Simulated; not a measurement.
# Y4Mo2Si4P2, a composed functional: a self-consistent calculation at fixed positions

Program: an electronic-structure code (development build), plane waves with its own PAW datasets. The cell is a known structure type with other elements put in, then strained and with its atoms displaced. It was generated, and needn't be a real material.

## Input

Lengths are in Å, energies in eV and positions fractional. Keys for the starting density, mixing and convergence are left out.

```yaml
crystal:
  lattice:
    - [7.074596, -0.000661, 0.002671]
    - [-0.000661, 7.071153, -0.001571]
    - [0.001612, -0.000948, 4.263089]
  atoms:
    - { symbol: "Y", position: [0.173094, 0.689191, 0.505583] }
    - { symbol: "Y", position: [0.327483, 0.168773, 0.526638] }
    - { symbol: "Y", position: [0.844532, 0.312492, 0.520876] }
    - { symbol: "Y", position: [0.692771, 0.805056, 0.487287] }
    - { symbol: Mo, position: [0.996316, 0.021201, 0.014647] }
    - { symbol: Mo, position: [0.47031, 0.492316, 0.008897] }
    - { symbol: Si, position: [0.627966, 0.126811, 0.965232] }
    - { symbol: Si, position: [0.886832, 0.606391, 0.021565] }
    - { symbol: Si, position: [0.383979, 0.85077, 0.051003] }
    - { symbol: Si, position: [0.097262, 0.358724, 0.982894] }
    - { symbol: P, position: [0.994589, 0.995663, 0.481542] }
    - { symbol: P, position: [0.48146, 0.493633, 0.5075] }
kpoints:
  mp_grid: { grid: [3, 3, 4], shift: [0.0, 0.0, 0.0] }
magnetization:
  spin_polarized: false
scf:
  occupations: { method: gaussian, width: 0.0134 }
  lower_state_search: "off"
hamiltonian:
  pseudopotentials: { kind: paw }
  xc: { exchange: { pbe: 0.41, slater: 0.59 }, correlation: pbe }
basis:
  ecutwfc: 420
```

## Result

- Free energy: -28683.7877 eV per cell, -2390.3156 eV per atom (its zero depends on the PAW datasets)
- Energy extrapolated to zero smearing: -28683.7875 eV per cell
- Valence electrons: 98
- k-points at the start of the run: 19
- Spin: not polarised

Electrons near each atom are the smooth valence density's integral over a sphere (radii in Å: Y 1.40, Mo 1.40, Si 1.40, P 1.39). The spheres may overlap, only waves up to 11 Å⁻¹ are summed, and the values aren't ionic charges.

| Atom | Electrons |
|---|---|
| Y 1 | 9.19 |
| Y 2 | 9.11 |
| Y 3 | 9.21 |
| Y 4 | 9.11 |
| Mo 5 | 13.24 |
| Mo 6 | 13.12 |
| Si 7 | 3.29 |
| Si 8 | 3.39 |
| Si 9 | 3.33 |
| Si 10 | 3.60 |
| P 11 | 5.93 |
| P 12 | 5.63 |

Long-wave Fourier components of the smooth valence density, as its integral over the cell times exp(-iG·r), in electrons:

| h k l | d, Å | Re | Im |
|---|---|---|---|
| 1 0 0 | 7.075 | 2.63 | -2.00 |
| 0 1 0 | 7.071 | 0.19 | -1.87 |
| 1 -1 0 | 5.002 | 17.8 | 3.45 |
| 1 1 0 | 5.001 | 17.7 | 0.43 |
| 0 0 1 | 4.263 | -6.39 | -0.16 |
| 1 0 1 | 3.653 | -0.39 | -1.43 |
| 0 1 -1 | 3.652 | -3.74 | -1.57 |
| 0 1 1 | 3.650 | 2.06 | -3.21 |
| 1 0 -1 | 3.650 | -1.42 | -0.62 |
| 2 0 0 | 3.537 | 8.96 | 6.33 |
| 0 2 0 | 3.536 | 4.91 | -2.54 |
| 1 -1 1 | 3.246 | 14.3 | 1.06 |
| 1 1 1 | 3.245 | 14.1 | -0.61 |
| 1 1 -1 | 3.244 | 14.5 | 2.10 |

This state isn't known to be the ground state.
